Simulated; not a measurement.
# Co3B2Ce, a composed functional: a self-consistent calculation at fixed positions

Program: an electronic-structure code (development build), plane waves with its own PAW datasets. The cell is strained, with displaced atoms. It was generated, and needn't be a real material.

## Input

Lengths are in Å, energies in eV and positions fractional. Keys for the starting density, mixing and convergence are left out.

```yaml
crystal:
  lattice:
    - [5.33365449, 0.05127726, 0.07495303]
    - [-2.62241988, 4.43898619, -0.01856055]
    - [0.04499255, 0.01311142, 3.11649848]
  atoms:
    - { symbol: Co, position: [0.51302164, 0.01309325, 0.51406648], spin: 3.0 }
    - { symbol: Co, position: [0.49331205, 0.49862521, 0.4982577], spin: 3.0 }
    - { symbol: Co, position: [0.98821858, 0.49250642, 0.48075047], spin: 3.0 }
    - { symbol: B, position: [0.3396092, 0.68331161, 0.01623241] }
    - { symbol: B, position: [0.66268488, 0.32140986, 0.97699778] }
    - { symbol: Ce, position: [0.00586366, 0.9973105, 0.97853476], spin: 1.0 }
kpoints:
  mp_grid: { grid: [4, 4, 6], shift: [0.0, 0.5, 0.5] }
magnetization:
  spin_polarized: true
scf:
  occupations: { method: fermi_dirac, width: 0.0705 }
hamiltonian:
  pseudopotentials: { kind: paw }
  xc: { exchange: r2scan, correlation: pbe }
basis:
  ecutwfc: 500
```

## Result

- Free energy: -22296.5295 eV per cell, -3716.0883 eV per atom (its zero depends on the PAW datasets)
- Energy extrapolated to zero smearing: -22296.5096 eV per cell
- Valence electrons: 69
- k-points at the start of the run: 48
- Spin: collinear
- Total spin moment of the cell: about 0.0 μB

Electrons near each atom are the smooth valence density's integral over a sphere (radii in Å: Co 1.39, B 1.15, Ce 1.40). The spheres may overlap, only waves up to 11 Å⁻¹ are summed, and the values aren't ionic charges. The spin moments are the program's own, from other spheres that don't overlap.

| Atom | Electrons | Spin moment, μB |
|---|---|---|
| Co 1 | 17.18 | -0.99 |
| Co 2 | 16.96 | 1.10 |
| Co 3 | 16.97 | 1.10 |
| B 4 | 2.80 | -0.03 |
| B 5 | 2.91 | -0.02 |
| Ce 6 | 9.50 | -0.74 |

Long-wave Fourier components of the smooth valence density, as its integral over the cell times exp(-iG·r), in electrons:

| h k l | d, Å | Re | Im |
|---|---|---|---|
| 1 0 0 | 4.617 | -9.37 | 1.43 |
| 1 -1 0 | 4.539 | -9.50 | -0.34 |
| 0 1 0 | 4.464 | -8.99 | -1.89 |
| 0 0 1 | 3.115 | -30.7 | 0.17 |
| 2 -1 0 | 2.666 | -6.10 | -3.37 |
| 1 1 0 | 2.620 | -5.99 | 0.98 |
| 1 0 1 | 2.618 | 13.8 | -3.34 |
| 1 -1 1 | 2.593 | 13.9 | 0.41 |
| 1 -2 0 | 2.577 | -6.26 | -1.68 |
| 0 1 1 | 2.564 | 14.1 | 4.63 |
| 1 0 -1 | 2.549 | 13.8 | 0.47 |
| 0 1 -1 | 2.545 | 13.5 | -1.30 |
| 1 -1 -1 | 2.545 | 13.2 | -0.90 |
| 2 0 0 | 2.308 | 33.5 | 0.57 |

This state isn't known to be the ground state. An open f shell has many self-consistent states, and a run often ends in a higher one.
